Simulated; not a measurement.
# Fe2O2Cl2, r2SCAN +U: a self-consistent calculation at fixed positions

Program: an electronic-structure code (development build), plane waves with its own PAW datasets. The cell matches entry 1010309 of the Crystallography Open Database, at 0.977 times its volume per atom.

## Input

Lengths are in Å, energies in eV and positions fractional. Keys for the starting density, mixing and convergence are left out.

```yaml
crystal:
  lattice:
    - [3.72137974, 0.0, 0.0]
    - [0.0, 7.88932504, 0.0]
    - [0.0, 0.0, 3.27481417]
  atoms:
    - { symbol: Fe, position: [0.0, 0.097, 0.5] }
    - { symbol: Fe, position: [0.5, 0.903, 0.0] }
    - { symbol: O, position: [0.0, 0.917, 0.0] }
    - { symbol: O, position: [0.5, 0.083, 0.5] }
    - { symbol: Cl, position: [0.0, 0.305, 0.0] }
    - { symbol: Cl, position: [0.5, 0.695, 0.5] }
kpoints:
  mp_grid: { grid: [5, 3, 6], shift: [0.0, 0.5, 0.5] }
magnetization:
  spin_polarized: true
scf:
  occupations: { method: fermi_dirac }
hamiltonian:
  pseudopotentials: { kind: paw }
  xc: r2scan
  hubbard:
    projectors: all-electron-ortho-atomic
    sites: [{ species: Fe, l: d, u_eff: 5.22 }]
total_charge: 1
basis:
  ecutwfc: 500
```

## Result

- Free energy: -12279.6788 eV per cell, -2046.6131 eV per atom (its zero depends on the PAW datasets)
- Energy extrapolated to zero smearing: -12279.6270 eV per cell
- Valence electrons: 57
- k-points at the start of the run: 18
- Spin: collinear
- Total spin moment of the cell: about 9.0 μB

Electrons near each atom are the smooth valence density's integral over a sphere (radii in Å: Fe 1.40, O 0.95, Cl 1.28). The spheres may overlap, only waves up to 11 Å⁻¹ are summed, and the values aren't ionic charges. The spin moments are the program's own, from other spheres that don't overlap.

| Atom | Electrons | Spin moment, μB |
|---|---|---|
| Fe 1 | 15.79 | 3.82 |
| Fe 2 | 15.79 | 3.82 |
| O 3 | 5.76 | 0.18 |
| O 4 | 5.76 | 0.18 |
| Cl 5 | 6.13 | 0.05 |
| Cl 6 | 6.13 | 0.05 |

Long-wave Fourier components of the smooth valence density, as its integral over the cell times exp(-iG·r), in electrons:

| h k l | d, Å | Re | Im |
|---|---|---|---|
| 0 1 0 | 7.889 | 30.0 | 0.00 |
| 0 2 0 | 3.945 | 6.51 | 0.00 |
| 1 1 0 | 3.366 | 0.00 | -16.1 |
| 1 -1 0 | 3.366 | 0.00 | 16.1 |
| 0 1 1 | 3.025 | 0.00 | 10.5 |
| 0 1 -1 | 3.025 | 0.00 | 10.5 |
| 1 2 0 | 2.707 | 0.00 | -8.92 |
| 1 -2 0 | 2.707 | 0.00 | 8.92 |
| 0 3 0 | 2.630 | -0.53 | 0.00 |
| 0 2 1 | 2.520 | 0.00 | 28.6 |
| 0 2 -1 | 2.520 | 0.00 | 28.6 |
| 1 0 1 | 2.458 | -7.00 | 0.00 |
| 1 0 -1 | 2.458 | -7.00 | 0.00 |
| 1 1 1 | 2.347 | -10.6 | 0.00 |

This state isn't known to be the ground state.
